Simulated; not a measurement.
# O7As2B2, PBE: a self-consistent calculation at fixed positions

Program: an electronic-structure code (development build), plane waves with its own PAW datasets. The cell is a crystal's, with a point defect. It was generated, and needn't be a real material.

## Input

Lengths are in Å, energies in eV and positions fractional. Keys for the starting density, mixing and convergence are left out.

```yaml
crystal:
  lattice:
    - [-2.288033, 6.892197, 3.425844]
    - [4.578601, -0.03679, 0.073997]
    - [2.214453, 2.250968, -3.382778]
  atoms:
    - { symbol: O, position: [0.697317, 0.294438, 0.442298] }
    - { symbol: O, position: [0.37215, 0.166194, 0.624877] }
    - { symbol: O, position: [0.853743, 0.132676, 0.132405] }
    - { symbol: O, position: [0.436585, 0.018267, 0.116749] }
    - { symbol: O, position: [0.93474, 0.96622, 0.67666] }
    - { symbol: O, position: [0.010854, 0.580104, 0.274716] }
    - { symbol: O, position: [0.513706, 0.579873, 0.81188] }
    - { symbol: As, position: [0.005987, 0.985691, 0.005816] }
    - { symbol: As, position: [0.508823, 0.024558, 0.475926] }
    - { symbol: B, position: [0.381044, 0.255467, 0.885463] }
    - { symbol: B, position: [0.881695, 0.284392, 0.370103] }
kpoints:
  mp_grid: { grid: [3, 5, 5], shift: [0.0, 0.5, 0.5] }
magnetization:
  spin_polarized: false
scf:
  occupations: { method: fermi_dirac }
  lower_state_search: "off"
hamiltonian:
  pseudopotentials: { kind: paw }
  xc: pbe
basis:
  ecutwfc: 420
```

## Result

- Free energy: -13993.4306 eV per cell, -1272.1301 eV per atom (its zero depends on the PAW datasets)
- Energy extrapolated to zero smearing: -13993.4304 eV per cell
- Valence electrons: 78
- k-points at the start of the run: 38
- Spin: not polarised

Electrons near each atom are the smooth valence density's integral over a sphere (radii in Å: O 0.95, As 1.40, B 1.15). The spheres may overlap, only waves up to 11 Å⁻¹ are summed, and the values aren't ionic charges.

| Atom | Electrons |
|---|---|
| O 1 | 5.92 |
| O 2 | 5.91 |
| O 3 | 5.81 |
| O 4 | 5.98 |
| O 5 | 5.87 |
| O 6 | 6.03 |
| O 7 | 5.73 |
| As 8 | 15.87 |
| As 9 | 16.09 |
| B 10 | 5.08 |
| B 11 | 4.71 |

Long-wave Fourier components of the smooth valence density, as its integral over the cell times exp(-iG·r), in electrons:

| h k l | d, Å | Re | Im |
|---|---|---|---|
| 1 0 0 | 7.642 | -2.16 | 6.31 |
| 0 0 1 | 4.073 | -1.84 | -3.32 |
| 1 -1 0 | 3.973 | -3.06 | -7.16 |
| 0 1 0 | 3.865 | 27.5 | -11.6 |
| 0 1 1 | 3.863 | 0.02 | 6.53 |
| 2 0 0 | 3.821 | 33.7 | 13.4 |
| 1 0 1 | 3.786 | 23.1 | -10.7 |
| 1 -1 -1 | 3.750 | 21.9 | -15.4 |
| 1 0 -1 | 3.429 | 13.0 | 2.78 |
| 2 -1 0 | 3.261 | 11.3 | 3.33 |
| 1 1 1 | 3.208 | 18.1 | 1.04 |
| 1 1 0 | 3.090 | 4.00 | 5.34 |
| 2 -1 -1 | 3.023 | -2.65 | 2.61 |
| 2 0 1 | 2.969 | 2.90 | 3.84 |

This state isn't known to be the ground state.
